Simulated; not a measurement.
# I4S4O2, a composed functional: a self-consistent calculation at fixed positions

Program: an electronic-structure code (development build), plane waves with its own PAW datasets. The cell is a known structure type with other elements put in, at an estimated volume, with no exact symmetry. It was generated, and needn't be a real material.

## Input

Lengths are in Å, energies in eV and positions fractional. Keys for the starting density, mixing and convergence are left out.

```yaml
crystal:
  lattice:
    - [-0.06250121, 0.00246329, 5.98201296]
    - [6.82829709, 0.05179624, -0.07155063]
    - [3.4906628, 6.0725693, -3.0243175]
  atoms:
    - { symbol: I, position: [0.845481, 0.290731, 0.713496] }
    - { symbol: I, position: [0.138377, 0.665008, 0.331502] }
    - { symbol: I, position: [0.631976, 0.008522, 0.297276] }
    - { symbol: I, position: [0.347558, 0.984068, 0.7024] }
    - { symbol: S, position: [0.61338, 0.568406, 0.159858] }
    - { symbol: S, position: [0.438868, 0.406627, 0.830388] }
    - { symbol: S, position: [0.923246, 0.765506, 0.805993] }
    - { symbol: S, position: [0.082647, 0.249726, 0.174588] }
    - { symbol: O, position: [0.28, 0.509474, 0.006402] }
    - { symbol: O, position: [0.741478, 0.513172, 0.006004] }
kpoints:
  mp_grid: { grid: [4, 3, 3], shift: [0.5, 0.0, 0.5] }
magnetization:
  spin_polarized: false
scf:
  occupations: { method: fermi_dirac }
  lower_state_search: "off"
hamiltonian:
  pseudopotentials: { kind: paw }
  xc: { exchange: { rpbe: 0.87, b88: 0.13 }, correlation: pbesol }
basis:
  ecutwfc: 420
```

## Result

- Free energy: -34896.7382 eV per cell, -3489.6738 eV per atom (its zero depends on the PAW datasets)
- Energy extrapolated to zero smearing: -34896.5972 eV per cell
- Valence electrons: 104
- k-points at the start of the run: 18
- Spin: not polarised

Electrons near each atom are the smooth valence density's integral over a sphere (radii in Å: I 1.40, S 1.32, O 0.95). The spheres may overlap, only waves up to 11 Å⁻¹ are summed, and the values aren't ionic charges.

| Atom | Electrons |
|---|---|
| I 1 | 14.93 |
| I 2 | 14.96 |
| I 3 | 14.93 |
| I 4 | 14.93 |
| S 5 | 5.24 |
| S 6 | 4.88 |
| S 7 | 4.85 |
| S 8 | 4.83 |
| O 9 | 5.39 |
| O 10 | 5.50 |

Long-wave Fourier components of the smooth valence density, as its integral over the cell times exp(-iG·r), in electrons:

| h k l | d, Å | Re | Im |
|---|---|---|---|
| 0 0 1 | 6.047 | 0.58 | 1.45 |
| 0 1 1 | 5.984 | -1.19 | 0.70 |
| 0 1 0 | 5.907 | -0.75 | -0.75 |
| 1 0 0 | 5.364 | -1.43 | 0.86 |
| 1 0 -1 | 5.359 | -3.21 | 2.81 |
| 1 -1 -1 | 4.546 | 3.31 | -0.67 |
| 1 1 0 | 4.453 | -0.33 | 1.04 |
| 1 -1 -2 | 3.650 | 27.2 | 4.90 |
| 1 -1 0 | 3.618 | -27.3 | -0.11 |
| 1 1 1 | 3.604 | 27.8 | 2.74 |
| 1 1 -1 | 3.567 | -24.3 | -9.95 |
| 0 1 2 | 3.495 | -34.0 | 2.39 |
| 0 1 -1 | 3.449 | -29.1 | -5.13 |
| 0 2 1 | 3.413 | -15.3 | -3.69 |

This state isn't known to be the ground state.
